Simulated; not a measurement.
# Ga2, PBE: a self-consistent calculation at fixed positions

Program: an electronic-structure code (development build), plane waves with its own PAW datasets. The cell is a crystal's, with a point defect. It was generated, and needn't be a real material.

## Input

Lengths are in Å, energies in eV and positions fractional. Keys for the starting density, mixing and convergence are left out.

```yaml
crystal:
  lattice:
    - [4.268172, 0.109743, 0.065204]
    - [-2.039046, 3.517467, -0.06597]
    - [0.063876, -0.037745, 4.390583]
  atoms:
    - { symbol: Ga, position: [0.283844, 0.680145, 0.558249] }
    - { symbol: Ga, position: [0.641313, 0.344549, 0.508635] }
kpoints:
  mp_grid: { grid: [5, 5, 4], shift: [0.5, 0.5, 0.0] }
magnetization:
  spin_polarized: false
scf:
  occupations: { method: fermi_dirac }
  lower_state_search: "off"
hamiltonian:
  pseudopotentials: { kind: paw }
  xc: pbe
basis:
  ecutwfc: 420
```

## Result

- Free energy: -7564.8992 eV per cell, -3782.4496 eV per atom (its zero depends on the PAW datasets)
- Energy extrapolated to zero smearing: -7564.8692 eV per cell
- Valence electrons: 26
- k-points at the start of the run: 51
- Spin: not polarised

Electrons near each atom are the smooth valence density's integral over a sphere (radii in Å: Ga 1.40). The spheres may overlap, only waves up to 11 Å⁻¹ are summed, and the values aren't ionic charges.

| Atom | Electrons |
|---|---|
| Ga 1 | 12.00 |
| Ga 2 | 12.00 |

Long-wave Fourier components of the smooth valence density, as its integral over the cell times exp(-iG·r), in electrons:

| h k l | d, Å | Re | Im |
|---|---|---|---|
| 0 0 1 | 4.388 | -20.7 | 4.42 |
| 1 0 0 | 3.747 | -8.42 | -2.02 |
| 1 -1 0 | 3.577 | -10.6 | -3.44 |
| 0 1 0 | 3.568 | -9.63 | 0.75 |
| 1 0 1 | 2.874 | 10.0 | 0.25 |
| 1 0 -1 | 2.826 | 4.58 | 2.19 |
| 1 -1 1 | 2.822 | 7.61 | 0.78 |
| 0 1 -1 | 2.795 | 10.8 | 1.43 |
| 0 1 1 | 2.743 | 5.86 | -1.73 |
| 1 -1 -1 | 2.726 | 10.3 | 5.93 |
| 0 0 2 | 2.194 | 13.2 | -5.90 |
| 2 -1 0 | 2.131 | 12.1 | 7.39 |
| 1 1 0 | 2.125 | 14.1 | 2.24 |
| 1 -2 0 | 2.032 | 12.8 | 5.28 |

This state isn't known to be the ground state.
